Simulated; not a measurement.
# Si4Hf4Pt4, RPBE: a self-consistent calculation at fixed positions

Program: an electronic-structure code (development build), plane waves with its own PAW datasets. The cell matches entry 1522277 of the Crystallography Open Database, at 0.977 times its volume per atom.

## Input

Lengths are in Å, energies in eV and positions fractional. Keys for the starting density, mixing and convergence are left out.

```yaml
crystal:
  lattice:
    - [6.497513, 0.0, 0.0]
    - [0.0, 3.852473, 0.0]
    - [0.0, 0.0, 7.446989]
  atoms:
    - { symbol: Si, position: [0.7573, 0.25, 0.6223] }
    - { symbol: Si, position: [0.7427, 0.75, 0.1223] }
    - { symbol: Si, position: [0.2573, 0.25, 0.8777] }
    - { symbol: Si, position: [0.2427, 0.75, 0.3777] }
    - { symbol: Hf, position: [0.0257, 0.25, 0.1779] }
    - { symbol: Hf, position: [0.4743, 0.75, 0.6779] }
    - { symbol: Hf, position: [0.5257, 0.25, 0.3221] }
    - { symbol: Hf, position: [0.9743, 0.75, 0.8221] }
    - { symbol: Pt, position: [0.1448, 0.25, 0.5631] }
    - { symbol: Pt, position: [0.3552, 0.75, 0.0631] }
    - { symbol: Pt, position: [0.6448, 0.25, 0.9369] }
    - { symbol: Pt, position: [0.8552, 0.75, 0.4369] }
kpoints:
  mp_grid: { grid: [3, 5, 3], shift: [0.0, 0.5, 0.5] }
magnetization:
  spin_polarized: false
scf:
  occupations: { method: cold, width: 0.1411 }
  lower_state_search: "off"
hamiltonian:
  pseudopotentials: { kind: paw }
  xc: rpbe
basis:
  ecutwfc: 420
```

## Result

- Free energy: -115650.2380 eV per cell, -9637.5198 eV per atom (its zero depends on the PAW datasets)
- Energy extrapolated to zero smearing: -115650.2380 eV per cell
- Valence electrons: 192
- k-points at the start of the run: 12
- Spin: not polarised

Electrons near each atom are the smooth valence density's integral over a sphere (radii in Å: Si 1.40, Hf 1.40, Pt 1.40). The spheres may overlap, only waves up to 11 Å⁻¹ are summed, and the values aren't ionic charges.

| Atom | Electrons |
|---|---|
| Si 1 | 4.04 |
| Si 2 | 4.04 |
| Si 3 | 4.04 |
| Si 4 | 4.04 |
| Hf 5 | 24.09 |
| Hf 6 | 24.09 |
| Hf 7 | 24.09 |
| Hf 8 | 24.09 |
| Pt 9 | 17.35 |
| Pt 10 | 17.35 |
| Pt 11 | 17.35 |
| Pt 12 | 17.35 |

Long-wave Fourier components of the smooth valence density, as its integral over the cell times exp(-iG·r), in electrons:

| h k l | d, Å | Re | Im |
|---|---|---|---|
| 1 0 1 | 4.896 | 4.37 | 0.00 |
| 1 0 -1 | 4.896 | 4.37 | 0.00 |
| 0 0 2 | 3.724 | -12.2 | 0.00 |
| 0 1 1 | 3.422 | -44.7 | 0.00 |
| 0 1 -1 | 3.422 | 44.7 | 0.00 |
| 2 0 0 | 3.249 | 52.5 | 0.00 |
| 1 0 2 | 3.231 | -29.9 | 0.00 |
| 1 0 -2 | 3.231 | 29.9 | 0.00 |
| 1 1 1 | 3.028 | 23.7 | 0.00 |
| 1 1 -1 | 3.028 | 23.7 | 0.00 |
| 1 -1 1 | 3.028 | -23.7 | 0.00 |
| 1 -1 -1 | 3.028 | -23.7 | 0.00 |
| 2 0 1 | 2.978 | -3.79 | 0.00 |
| 2 0 -1 | 2.978 | 3.79 | 0.00 |

This state isn't known to be the ground state.
